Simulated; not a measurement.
# O7In2As2, r2SCAN: a self-consistent calculation at fixed positions

Program: an electronic-structure code (development build), plane waves with its own PAW datasets. The cell is a known structure type with other elements put in, at an estimated volume. It was generated, and needn't be a real material.

## Input

Lengths are in Å, energies in eV and positions fractional. Keys for the starting density, mixing and convergence are left out.

```yaml
crystal:
  lattice:
    - [-3.327973, 0.0, 4.40363]
    - [1.031066, -4.85076, 0.0]
    - [3.327973, 0.0, 4.40363]
  atoms:
    - { symbol: O, position: [0.0, 0.0, 0.0] }
    - { symbol: O, position: [0.59, 0.782, 0.41] }
    - { symbol: O, position: [0.41, 0.218, 0.59] }
    - { symbol: O, position: [0.922, 0.289, 0.402] }
    - { symbol: O, position: [0.402, 0.711, 0.922] }
    - { symbol: O, position: [0.078, 0.711, 0.598] }
    - { symbol: O, position: [0.598, 0.289, 0.078] }
    - { symbol: In, position: [0.307, 0.5, 0.307] }
    - { symbol: In, position: [0.693, 0.5, 0.693] }
    - { symbol: As, position: [0.768, 0.092, 0.232] }
    - { symbol: As, position: [0.232, 0.908, 0.768] }
kpoints:
  mp_grid: { grid: [4, 4, 4], shift: [0.0, 0.0, 0.0] }
magnetization:
  spin_polarized: false
scf:
  occupations: { method: fermi_dirac }
  lower_state_search: "off"
hamiltonian:
  pseudopotentials: { kind: paw }
  xc: r2scan
basis:
  ecutwfc: 500
```

## Result

- Free energy: -24928.3275 eV per cell, -2266.2116 eV per atom (its zero depends on the PAW datasets)
- Energy extrapolated to zero smearing: -24928.2922 eV per cell
- Valence electrons: 98
- k-points at the start of the run: 24
- Spin: not polarised

Electrons near each atom are the smooth valence density's integral over a sphere (radii in Å: O 0.95, In 1.40, As 1.40). The spheres may overlap, only waves up to 11 Å⁻¹ are summed, and the values aren't ionic charges.

| Atom | Electrons |
|---|---|
| O 1 | 5.98 |
| O 2 | 5.84 |
| O 3 | 5.84 |
| O 4 | 5.82 |
| O 5 | 5.82 |
| O 6 | 5.82 |
| O 7 | 5.82 |
| In 8 | 11.55 |
| In 9 | 11.55 |
| As 10 | 16.32 |
| As 11 | 16.32 |

Long-wave Fourier components of the smooth valence density, as its integral over the cell times exp(-iG·r), in electrons:

| h k l | d, Å | Re | Im |
|---|---|---|---|
| 0 0 1 | 5.235 | -7.54 | 0.00 |
| 1 0 0 | 5.235 | -7.54 | 0.00 |
| 0 1 0 | 4.851 | 2.73 | 0.00 |
| 1 0 1 | 4.404 | 15.6 | 0.00 |
| 0 1 1 | 3.898 | -5.59 | 0.00 |
| 1 -1 0 | 3.898 | -5.59 | 0.00 |
| 0 1 -1 | 3.294 | 26.5 | 0.00 |
| 1 1 0 | 3.294 | 26.5 | 0.00 |
| 1 1 1 | 3.260 | 37.9 | 0.00 |
| 1 -1 1 | 3.260 | 37.9 | 0.00 |
| 1 0 -1 | 3.255 | -14.1 | 0.00 |
| 1 -1 -1 | 3.008 | -34.0 | 0.00 |
| 1 0 2 | 2.676 | 10.1 | 0.00 |
| 2 0 1 | 2.676 | 10.1 | 0.00 |

This state isn't known to be the ground state.
